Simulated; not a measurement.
# PtF3N, BLYP: a self-consistent calculation at fixed positions

Program: an electronic-structure code (development build), plane waves with its own PAW datasets. The cell is a known structure type with other elements put in, at an estimated volume. It was generated, and needn't be a real material.

## Input

Lengths are in Å, energies in eV and positions fractional. Keys for the starting density, mixing and convergence are left out.

```yaml
crystal:
  lattice:
    - [3.792424, 0.0, 0.0]
    - [0.0, 3.792424, 0.0]
    - [0.0, 0.0, 3.792424]
  atoms:
    - { symbol: Pt, position: [0.0, 0.0, 0.0] }
    - { symbol: F, position: [0.0, 0.5, 0.5] }
    - { symbol: F, position: [0.5, 0.0, 0.5] }
    - { symbol: F, position: [0.5, 0.5, 0.0] }
    - { symbol: "N", position: [0.5, 0.5, 0.5] }
kpoints:
  mp_grid: { grid: [5, 5, 5], shift: [0.0, 0.0, 0.0] }
magnetization:
  spin_polarized: false
scf:
  occupations: { method: fermi_dirac }
  lower_state_search: "off"
hamiltonian:
  pseudopotentials: { kind: paw }
  xc: blyp
basis:
  ecutwfc: 420
```

## Result

- Free energy: -15353.5861 eV per cell, -3070.7172 eV per atom (its zero depends on the PAW datasets)
- Energy extrapolated to zero smearing: -15353.4126 eV per cell
- Valence electrons: 44
- k-points at the start of the run: 10
- Spin: not polarised

Electrons near each atom are the smooth valence density's integral over a sphere (radii in Å: Pt 1.40, F 0.96, N 1.02). The spheres may overlap, only waves up to 11 Å⁻¹ are summed, and the values aren't ionic charges.

| Atom | Electrons |
|---|---|
| Pt 1 | 16.35 |
| F 2 | 6.58 |
| F 3 | 6.58 |
| F 4 | 6.58 |
| N 5 | 4.19 |

Long-wave Fourier components of the smooth valence density, as its integral over the cell times exp(-iG·r), in electrons:

| h k l | d, Å | Re | Im |
|---|---|---|---|
| 0 0 1 | 3.792 | 3.32 | 0.00 |
| 0 1 0 | 3.792 | 3.32 | 0.00 |
| 1 0 0 | 3.792 | 3.32 | 0.00 |
| 0 1 1 | 2.682 | 7.41 | 0.00 |
| 0 1 -1 | 2.682 | 7.41 | 0.00 |
| 1 0 1 | 2.682 | 7.41 | 0.00 |
| 1 0 -1 | 2.682 | 7.41 | 0.00 |
| 1 1 0 | 2.682 | 7.41 | 0.00 |
| 1 -1 0 | 2.682 | 7.41 | 0.00 |
| 1 1 1 | 2.190 | 18.3 | 0.00 |
| 1 1 -1 | 2.190 | 18.3 | 0.00 |
| 1 -1 1 | 2.190 | 18.3 | 0.00 |
| 1 -1 -1 | 2.190 | 18.3 | 0.00 |
| 0 0 2 | 1.896 | 18.8 | 0.00 |

This state isn't known to be the ground state.
